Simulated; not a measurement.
# Hg2CuHfNi3Al3Tb3, r2SCAN: a self-consistent calculation at fixed positions

Program: an electronic-structure code (development build), plane waves with its own PAW datasets. The cell is a stack of two films. It was generated, and needn't be a real material.

## Input

Lengths are in Å, energies in eV and positions fractional. Keys for the starting density, mixing and convergence are left out.

```yaml
crystal:
  lattice:
    - [4.357595, -0.023752, -0.007304]
    - [-0.037, 7.029691, -0.082081]
    - [-0.014508, -0.10467, 8.715522]
  atoms:
    - { symbol: Hg, position: [0.849487, 0.688738, 0.158378] }
    - { symbol: Hg, position: [0.36327, 0.432507, 0.155012] }
    - { symbol: Cu, position: [0.852116, 0.204345, 0.145389] }
    - { symbol: Hf, position: [0.371592, 0.949695, 0.162861] }
    - { symbol: Ni, position: [0.957191, 0.285229, 0.419517] }
    - { symbol: Al, position: [0.451687, 0.54497, 0.437722] }
    - { symbol: Al, position: [0.415727, 0.686779, 0.894594] }
    - { symbol: Al, position: [0.471524, 0.17646, 0.575114] }
    - { symbol: Ni, position: [0.468693, 0.281563, 0.82104] }
    - { symbol: Ni, position: [0.45977, 0.788181, 0.638557] }
    - { symbol: Tb, position: [0.928499, 0.860635, 0.441088] }
    - { symbol: Tb, position: [0.983008, 0.509294, 0.71077] }
    - { symbol: Tb, position: [0.976227, 0.989454, 0.766843] }
kpoints:
  mp_grid: { grid: [4, 3, 2], shift: [0.5, 0.0, 0.0] }
magnetization:
  spin_polarized: false
scf:
  occupations: { method: fermi_dirac }
  lower_state_search: standard
hamiltonian:
  pseudopotentials: { kind: paw }
  xc: r2scan
basis:
  ecutwfc: 500
```

## Result

- Free energy: -99030.5113 eV per cell, -7617.7316 eV per atom (its zero depends on the PAW datasets)
- Valence electrons: 205
- Spin: not polarised

Electrons near each atom are the smooth valence density's integral over a sphere (radii in Å: Hg 1.40, Cu 1.40, Hf 1.40, Ni 1.38, Al 1.40, Tb 1.40). The spheres may overlap, only waves up to 11 Å⁻¹ are summed, and the values aren't ionic charges.

| Atom | Electrons |
|---|---|
| Hg 1 | 18.84 |
| Hg 2 | 18.73 |
| Cu 3 | 18.44 |
| Hf 4 | 23.75 |
| Ni 5 | 17.40 |
| Al 6 | 2.07 |
| Al 7 | 2.14 |
| Al 8 | 2.16 |
| Ni 9 | 17.52 |
| Ni 10 | 17.85 |
| Tb 11 | 17.00 |
| Tb 12 | 16.86 |
| Tb 13 | 16.87 |

Long-wave Fourier components of the smooth valence density, as its integral over the cell times exp(-iG·r), in electrons:

| h k l | d, Å | Re | Im |
|---|---|---|---|
| 0 0 1 | 8.714 | 4.36 | -16.2 |
| 0 1 0 | 7.028 | 10.1 | -1.41 |
| 0 1 -1 | 5.535 | 0.33 | -9.46 |
| 0 1 1 | 5.408 | -5.32 | -18.9 |
| 1 0 0 | 4.357 | 16.9 | 4.81 |
| 0 0 2 | 4.357 | -44.4 | -46.8 |
| 1 0 -1 | 3.903 | -29.4 | -2.08 |
| 1 0 1 | 3.892 | -18.7 | -12.9 |
| 0 1 -2 | 3.743 | -25.3 | 1.34 |
| 1 -1 0 | 3.721 | -1.44 | 3.86 |
| 1 1 0 | 3.686 | 1.57 | -5.14 |
| 0 1 2 | 3.664 | 28.2 | 4.00 |
| 0 2 0 | 3.514 | -15.5 | 33.4 |
| 1 -1 1 | 3.434 | 7.51 | -15.1 |

This state isn't known to be the ground state.
